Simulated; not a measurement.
# F8Re2Ba2, r2SCAN: a self-consistent calculation at fixed positions

Program: an electronic-structure code (development build), plane waves with its own PAW datasets. The cell is a known structure type with other elements put in, at an estimated volume. It was generated, and needn't be a real material.

## Input

Lengths are in Å, energies in eV and positions fractional. Keys for the starting density, mixing and convergence are left out.

```yaml
crystal:
  lattice:
    - [-5.981587, 0.0, 0.0]
    - [0.0, 0.0, 4.347262]
    - [0.0, 7.624627, 2.173631]
  atoms:
    - { symbol: F, position: [0.9926, 0.0799, 0.8402] }
    - { symbol: F, position: [0.4926, 0.9201, 0.1598] }
    - { symbol: F, position: [0.2764, 0.669, 0.662] }
    - { symbol: F, position: [0.7764, 0.331, 0.338] }
    - { symbol: Re, position: [0.99884, 0.58647, 0.82706] }
    - { symbol: Re, position: [0.49884, 0.41353, 0.17294] }
    - { symbol: Ba, position: [0.54, 0.15076, 0.69848] }
    - { symbol: Ba, position: [0.04, 0.84924, 0.30152] }
    - { symbol: F, position: [0.801, 0.6989, 0.6022] }
    - { symbol: F, position: [0.301, 0.3011, 0.3978] }
    - { symbol: F, position: [0.1645, 0.4689, 0.0622] }
    - { symbol: F, position: [0.6645, 0.5311, 0.9378] }
kpoints:
  mp_grid: { grid: [3, 4, 3], shift: [0.0, 0.5, 0.5] }
magnetization:
  spin_polarized: false
scf:
  occupations: { method: gaussian, width: 0.0123 }
  lower_state_search: "off"
hamiltonian:
  pseudopotentials: { kind: paw }
  xc: r2scan
basis:
  ecutwfc: 500
```

## Result

- Free energy: -40173.0522 eV per cell, -3347.7543 eV per atom (its zero depends on the PAW datasets)
- Energy extrapolated to zero smearing: -40173.0522 eV per cell
- Valence electrons: 106
- k-points at the start of the run: 12
- Spin: not polarised

Electrons near each atom are the smooth valence density's integral over a sphere (radii in Å: F 0.96, Re 1.40, Ba 1.40). The spheres may overlap, only waves up to 11 Å⁻¹ are summed, and the values aren't ionic charges.

| Atom | Electrons |
|---|---|
| F 1 | 6.73 |
| F 2 | 6.73 |
| F 3 | 6.75 |
| F 4 | 6.75 |
| Re 5 | 13.66 |
| Re 6 | 13.66 |
| Ba 7 | 7.30 |
| Ba 8 | 7.30 |
| F 9 | 6.76 |
| F 10 | 6.76 |
| F 11 | 6.77 |
| F 12 | 6.77 |

Long-wave Fourier components of the smooth valence density, as its integral over the cell times exp(-iG·r), in electrons:

| h k l | d, Å | Re | Im |
|---|---|---|---|
| 0 0 1 | 7.625 | 9.16 | 0.00 |
| 1 0 1 | 4.706 | -4.21 | 18.0 |
| 1 0 -1 | 4.706 | 4.21 | -18.0 |
| 0 1 0 | 4.181 | -23.5 | 0.00 |
| 0 1 1 | 4.181 | -23.5 | 0.00 |
| 0 0 2 | 3.812 | -17.8 | 0.00 |
| 1 1 0 | 3.427 | -0.48 | 11.4 |
| 1 1 1 | 3.427 | 0.48 | -11.4 |
| 1 -1 0 | 3.427 | 0.48 | -11.4 |
| 1 -1 -1 | 3.427 | -0.48 | 11.4 |
| 0 1 2 | 3.304 | 5.60 | 0.00 |
| 0 1 -1 | 3.304 | 5.60 | 0.00 |
| 1 0 2 | 3.215 | -6.00 | 23.5 |
| 1 0 -2 | 3.215 | 6.00 | -23.5 |

This state isn't known to be the ground state.
